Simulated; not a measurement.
# F6TiBa2K, r2SCAN: a self-consistent calculation at fixed positions

Program: an electronic-structure code (development build), plane waves with its own PAW datasets. The cell is a known structure type with other elements put in, then strained and with its atoms displaced. It was generated, and needn't be a real material.

## Input

Lengths are in Å, energies in eV and positions fractional. Keys for the starting density, mixing and convergence are left out.

```yaml
crystal:
  lattice:
    - [-0.004297, 4.425074, 4.332648]
    - [4.332831, 0.052948, 4.275402]
    - [4.382673, 4.41767, 0.003107]
  atoms:
    - { symbol: F, position: [0.78987, 0.222573, 0.205985] }
    - { symbol: F, position: [0.21307, 0.790037, 0.235697] }
    - { symbol: F, position: [0.206467, 0.767975, 0.799916] }
    - { symbol: F, position: [0.789958, 0.214976, 0.770572] }
    - { symbol: F, position: [0.210932, 0.210671, 0.789618] }
    - { symbol: F, position: [0.779262, 0.793293, 0.238627] }
    - { symbol: Ti, position: [0.014433, 0.008649, 0.976697] }
    - { symbol: Ba, position: [0.237116, 0.243477, 0.263212] }
    - { symbol: Ba, position: [0.746883, 0.732674, 0.78116] }
    - { symbol: K, position: [0.493864, 0.494318, 0.509361] }
kpoints:
  mp_grid: { grid: [4, 4, 4], shift: [0.0, 0.5, 0.0] }
magnetization:
  spin_polarized: true
  magnetic_field: 311.86
scf:
  occupations: { method: fermi_dirac, width: 0.0162 }
hamiltonian:
  pseudopotentials: { kind: paw }
  xc: r2scan
basis:
  ecutwfc: 500
```

## Result

- Free energy: -20846.7621 eV per cell, -2084.6762 eV per atom (its zero depends on the PAW datasets)
- Energy extrapolated to zero smearing: -20846.7610 eV per cell
- Valence electrons: 83
- k-points at the start of the run: 32
- Spin: collinear
- Total spin moment of the cell: about 2.9 μB

Electrons near each atom are the smooth valence density's integral over a sphere (radii in Å: F 0.96, Ti 1.40, Ba 1.40, K 1.40). The spheres may overlap, only waves up to 11 Å⁻¹ are summed, and the values aren't ionic charges. The spin moments are the program's own, from other spheres that don't overlap.

| Atom | Electrons | Spin moment, μB |
|---|---|---|
| F 1 | 6.78 | 0.02 |
| F 2 | 6.76 | 0.02 |
| F 3 | 6.81 | 0.03 |
| F 4 | 6.79 | 0.02 |
| F 5 | 6.86 | 0.01 |
| F 6 | 6.77 | 0.01 |
| Ti 7 | 12.86 | 0.82 |
| Ba 8 | 7.38 | 0.20 |
| Ba 9 | 7.38 | 0.18 |
| K 10 | 7.99 | 0.01 |

Long-wave Fourier components of the smooth valence density, as its integral over the cell times exp(-iG·r), in electrons:

| h k l | d, Å | Re | Im |
|---|---|---|---|
| 1 0 0 | 5.052 | 12.3 | -0.98 |
| 1 1 1 | 5.044 | 9.75 | -0.38 |
| 0 0 1 | 5.040 | 10.6 | 1.36 |
| 0 1 0 | 4.963 | 10.4 | -0.80 |
| 1 0 1 | 4.394 | 17.7 | 0.91 |
| 0 1 1 | 4.359 | 17.9 | -0.44 |
| 1 1 0 | 4.302 | 18.3 | -2.24 |
| 1 1 2 | 3.111 | 9.74 | -1.33 |
| 2 1 1 | 3.096 | 10.9 | 1.22 |
| 1 0 -1 | 3.082 | 10.8 | -1.32 |
| 1 -1 0 | 3.079 | 10.6 | 0.18 |
| 0 1 -1 | 3.053 | 9.61 | 0.21 |
| 1 2 1 | 3.043 | 10.7 | -0.15 |
| 2 1 2 | 2.658 | 4.09 | 0.25 |

This state isn't known to be the ground state.
